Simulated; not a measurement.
# MoN, PBE: a self-consistent calculation at fixed positions

Program: an electronic-structure code (development build), plane waves with its own PAW datasets. The cell is a known structure type with other elements put in, then strained and with its atoms displaced. It was generated, and needn't be a real material.

## Input

Lengths are in Å, energies in eV and positions fractional. Keys for the starting density, mixing and convergence are left out.

```yaml
crystal:
  lattice:
    - [-0.013879, 2.17155, 2.100469]
    - [2.086571, 0.041506, 2.045084]
    - [2.182031, 2.211625, -0.053954]
  atoms:
    - { symbol: Mo, position: [0.002334, 0.012611, 0.005058] }
    - { symbol: "N", position: [0.520325, 0.517869, 0.477482] }
kpoints:
  mp_grid: { grid: [7, 7, 7], shift: [0.0, 0.0, 0.5] }
magnetization:
  spin_polarized: false
scf:
  occupations: { method: fermi_dirac, width: 0.0476 }
  lower_state_search: "off"
hamiltonian:
  pseudopotentials: { kind: paw }
  xc: pbe
basis:
  ecutwfc: 420
```

## Result

- Free energy: -5340.0063 eV per cell, -2670.0031 eV per atom (its zero depends on the PAW datasets)
- Energy extrapolated to zero smearing: -5340.0010 eV per cell
- Valence electrons: 19
- k-points at the start of the run: 172
- Spin: not polarised

Electrons near each atom are the smooth valence density's integral over a sphere (radii in Å: Mo 1.40, N 1.02). The spheres may overlap, only waves up to 11 Å⁻¹ are summed, and the values aren't ionic charges.

| Atom | Electrons |
|---|---|
| Mo 1 | 13.23 |
| N 2 | 5.16 |

Long-wave Fourier components of the smooth valence density, as the integral over the cell of the density times exp(-iG·r), in electrons:

| h k l | d, Å | Re | Im |
|---|---|---|---|
| 0 0 1 | 2.540 | 3.49 | -0.63 |
| 1 0 0 | 2.479 | 3.35 | 0.28 |
| 1 1 1 | 2.454 | 3.24 | -0.49 |
| 0 1 0 | 2.393 | 3.13 | -0.15 |
| 1 0 1 | 2.170 | 7.40 | -0.20 |
| 0 1 1 | 2.138 | 7.17 | -0.48 |
| 1 1 0 | 2.098 | 6.89 | -0.97 |
| 1 1 2 | 1.552 | 3.60 | -0.32 |
| 1 0 -1 | 1.538 | 3.47 | -0.28 |
| 2 1 1 | 1.510 | 3.27 | -0.56 |
| 0 1 -1 | 1.506 | 3.26 | -0.39 |
| 1 -1 0 | 1.495 | 3.23 | 0.12 |
| 1 2 1 | 1.460 | 2.92 | -0.61 |
| 1 0 2 | 1.322 | 0.72 | -0.22 |

This state isn't known to be the ground state.
